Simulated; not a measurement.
# Sb2IScO4F, RPBE: a self-consistent calculation at fixed positions

Program: an electronic-structure code (development build), plane waves with its own PAW datasets. The cell is a crystal's, with a point defect. It was generated, and needn't be a real material.

## Input

Lengths are in Å, energies in eV and positions fractional. Keys for the starting density, mixing and convergence are left out.

```yaml
crystal:
  lattice:
    - [3.916853, -0.093878, -0.071928]
    - [-0.093878, 3.827187, -0.053214]
    - [-0.176087, -0.130272, 9.563961]
  atoms:
    - { symbol: Sb, position: [0.493391, 0.492272, 0.743668] }
    - { symbol: Sb, position: [0.489163, 0.480816, 0.260164] }
    - { symbol: I, position: [0.007182, 0.011279, 0.502467] }
    - { symbol: Sc, position: [0.981067, 0.99311, 0.002777] }
    - { symbol: O, position: [0.495271, 0.007323, 0.85755] }
    - { symbol: O, position: [0.99151, 0.497453, 0.848787] }
    - { symbol: O, position: [0.51529, 0.999803, 0.139212] }
    - { symbol: O, position: [0.994124, 0.51087, 0.13597] }
    - { symbol: F, position: [0.01396, 0.934884, 0.261519] }
kpoints:
  mp_grid: { grid: [5, 5, 2], shift: [0.0, 0.5, 0.0] }
magnetization:
  spin_polarized: false
scf:
  occupations: { method: fermi_dirac }
  lower_state_search: "off"
hamiltonian:
  pseudopotentials: { kind: paw }
  xc: rpbe
total_charge: -1
basis:
  ecutwfc: 420
```

## Result

- Free energy: -25726.0238 eV per cell, -2858.4471 eV per atom (its zero depends on the PAW datasets)
- Energy extrapolated to zero smearing: -25726.0214 eV per cell
- Valence electrons: 90
- k-points at the start of the run: 26
- Spin: not polarised

Electrons near each atom are the smooth valence density's integral over a sphere (radii in Å: Sb 1.40, I 1.40, Sc 1.40, O 0.95, F 0.96). The spheres may overlap, only waves up to 11 Å⁻¹ are summed, and the values aren't ionic charges.

| Atom | Electrons |
|---|---|
| Sb 1 | 13.01 |
| Sb 2 | 12.89 |
| I 3 | 15.21 |
| Sc 4 | 9.48 |
| O 5 | 5.68 |
| O 6 | 5.68 |
| O 7 | 5.68 |
| O 8 | 5.67 |
| F 9 | 6.78 |

Long-wave Fourier components of the smooth valence density, as its integral over the cell times exp(-iG·r), in electrons:

| h k l | d, Å | Re | Im |
|---|---|---|---|
| 0 0 1 | 9.556 | 6.86 | -6.33 |
| 0 0 2 | 4.778 | -12.1 | 0.34 |
| 1 0 0 | 3.911 | 5.02 | -0.54 |
| 0 1 0 | 3.823 | 4.55 | 0.13 |
| 1 0 -1 | 3.669 | -3.60 | 7.68 |
| 0 1 -1 | 3.585 | -5.68 | 6.79 |
| 1 0 1 | 3.573 | -4.22 | -3.68 |
| 0 1 1 | 3.514 | -1.34 | -4.60 |
| 0 0 3 | 3.185 | -16.6 | 4.06 |
| 1 0 -2 | 3.084 | 28.1 | 2.01 |
| 0 1 -2 | 3.028 | 28.9 | -1.02 |
| 1 0 2 | 2.972 | 28.4 | 1.18 |
| 0 1 2 | 2.944 | 28.8 | -1.24 |
| 1 -1 0 | 2.804 | 19.4 | -2.81 |

This state isn't known to be the ground state.
